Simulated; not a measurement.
# Os4In4Lu4, r2SCAN: a self-consistent calculation at fixed positions

Program: an electronic-structure code (development build), plane waves with its own PAW datasets. The cell is a known structure type with other elements put in, at an estimated volume. It was generated, and needn't be a real material.

## Input

Lengths are in Å, energies in eV and positions fractional. Keys for the starting density, mixing and convergence are left out.

```yaml
crystal:
  lattice:
    - [7.144429, 0.0, 0.0]
    - [0.0, 4.428485, 0.0]
    - [0.0, 0.0, 7.5957]
  atoms:
    - { symbol: Os, position: [0.158, 0.25, 0.562] }
    - { symbol: Os, position: [0.342, 0.75, 0.062] }
    - { symbol: Os, position: [0.658, 0.25, 0.938] }
    - { symbol: Os, position: [0.842, 0.75, 0.438] }
    - { symbol: In, position: [0.794, 0.25, 0.612] }
    - { symbol: In, position: [0.706, 0.75, 0.112] }
    - { symbol: In, position: [0.294, 0.25, 0.888] }
    - { symbol: In, position: [0.206, 0.75, 0.388] }
    - { symbol: Lu, position: [0.495, 0.25, 0.309] }
    - { symbol: Lu, position: [0.005, 0.75, 0.809] }
    - { symbol: Lu, position: [0.995, 0.25, 0.191] }
    - { symbol: Lu, position: [0.505, 0.75, 0.691] }
kpoints:
  mp_grid: { grid: [3, 4, 3], shift: [0.5, 0.0, 0.0] }
magnetization:
  spin_polarized: false
scf:
  occupations: { method: fermi_dirac, width: 0.0345 }
  lower_state_search: "off"
hamiltonian:
  pseudopotentials: { kind: paw }
  xc: r2scan
basis:
  ecutwfc: 500
```

## Result

- Free energy: -127013.0731 eV per cell, -10584.4228 eV per atom (its zero depends on the PAW datasets)
- Energy extrapolated to zero smearing: -127013.0546 eV per cell
- Valence electrons: 216
- k-points at the start of the run: 12
- Spin: not polarised

Electrons near each atom are the smooth valence density's integral over a sphere (radii in Å: Os 1.40, In 1.40, Lu 1.40). The spheres may overlap, only waves up to 11 Å⁻¹ are summed, and the values aren't ionic charges.

| Atom | Electrons |
|---|---|
| Os 1 | 14.95 |
| Os 2 | 14.95 |
| Os 3 | 14.95 |
| Os 4 | 14.95 |
| In 5 | 11.97 |
| In 6 | 11.97 |
| In 7 | 11.97 |
| In 8 | 11.97 |
| Lu 9 | 22.86 |
| Lu 10 | 22.86 |
| Lu 11 | 22.86 |
| Lu 12 | 22.86 |

Long-wave Fourier components of the smooth valence density, as its integral over the cell times exp(-iG·r), in electrons:

| h k l | d, Å | Re | Im |
|---|---|---|---|
| 1 0 1 | 5.204 | -4.34 | 0.00 |
| 1 0 -1 | 5.204 | -4.34 | 0.00 |
| 0 1 1 | 3.826 | -31.6 | 0.00 |
| 0 1 -1 | 3.826 | 31.6 | 0.00 |
| 0 0 2 | 3.798 | -19.3 | 0.00 |
| 2 0 0 | 3.572 | 27.9 | 0.00 |
| 1 1 1 | 3.373 | 8.13 | 0.00 |
| 1 1 -1 | 3.373 | 8.13 | 0.00 |
| 1 -1 1 | 3.373 | -8.13 | 0.00 |
| 1 -1 -1 | 3.373 | -8.13 | 0.00 |
| 1 0 2 | 3.353 | 9.11 | 0.00 |
| 1 0 -2 | 3.353 | -9.11 | 0.00 |
| 2 0 1 | 3.233 | 6.88 | 0.00 |
| 2 0 -1 | 3.233 | -6.88 | 0.00 |

This state isn't known to be the ground state.
